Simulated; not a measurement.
# OsF6K, PBE: a self-consistent calculation at fixed positions

Program: an electronic-structure code (development build), plane waves with its own PAW datasets. The cell matches entry 4031639 of the Crystallography Open Database, at 1.034 times its volume per atom.

## Input

Lengths are in Å, energies in eV and positions fractional. Keys for the starting density, mixing and convergence are left out.

```yaml
crystal:
  lattice:
    - [5.04732, 0.0, 0.0]
    - [-0.630849, 5.007739, 0.0]
    - [-0.630849, -0.715302, 4.956396]
  atoms:
    - { symbol: Os, position: [0.0, 0.0, 0.0] }
    - { symbol: F, position: [0.717, 0.789, 0.103] }
    - { symbol: F, position: [0.103, 0.717, 0.789] }
    - { symbol: F, position: [0.789, 0.103, 0.717] }
    - { symbol: F, position: [0.283, 0.211, 0.897] }
    - { symbol: F, position: [0.897, 0.283, 0.211] }
    - { symbol: F, position: [0.211, 0.897, 0.283] }
    - { symbol: K, position: [0.5, 0.5, 0.5] }
kpoints:
  mp_grid: { grid: [4, 4, 4], shift: [0.5, 0.5, 0.5] }
magnetization:
  spin_polarized: false
scf:
  occupations: { method: fermi_dirac }
  lower_state_search: "off"
hamiltonian:
  pseudopotentials: { kind: paw }
  xc: pbe
basis:
  ecutwfc: 420
```

## Result

- Free energy: -17772.0174 eV per cell, -2221.5022 eV per atom (its zero depends on the PAW datasets)
- Energy extrapolated to zero smearing: -17771.8263 eV per cell
- Valence electrons: 67
- k-points at the start of the run: 12
- Spin: not polarised

Electrons near each atom are the smooth valence density's integral over a sphere (radii in Å: Os 1.40, F 0.96, K 1.40). The spheres may overlap, only waves up to 11 Å⁻¹ are summed, and the values aren't ionic charges.

| Atom | Electrons |
|---|---|
| Os 1 | 16.39 |
| F 2 | 6.76 |
| F 3 | 6.76 |
| F 4 | 6.76 |
| F 5 | 6.76 |
| F 6 | 6.76 |
| F 7 | 6.76 |
| K 8 | 7.78 |

Long-wave Fourier components of the smooth valence density, as its integral over the cell times exp(-iG·r), in electrons:

| h k l | d, Å | Re | Im |
|---|---|---|---|
| 1 0 0 | 4.956 | 16.2 | 0.00 |
| 0 1 0 | 4.956 | 16.2 | 0.00 |
| 0 0 1 | 4.956 | 16.2 | 0.00 |
| 1 0 -1 | 3.785 | 13.6 | 0.00 |
| 1 -1 0 | 3.785 | 13.6 | 0.00 |
| 0 1 -1 | 3.785 | 13.6 | 0.00 |
| 1 1 0 | 3.278 | 17.3 | 0.00 |
| 1 0 1 | 3.278 | 17.3 | 0.00 |
| 0 1 1 | 3.278 | 17.3 | 0.00 |
| 1 1 -1 | 3.008 | 10.5 | 0.00 |
| 1 -1 1 | 3.008 | 10.5 | 0.00 |
| 1 -1 -1 | 3.008 | 10.5 | 0.00 |
| 1 1 1 | 2.524 | -19.7 | 0.00 |
| 2 0 0 | 2.478 | -3.45 | 0.00 |

This state isn't known to be the ground state.
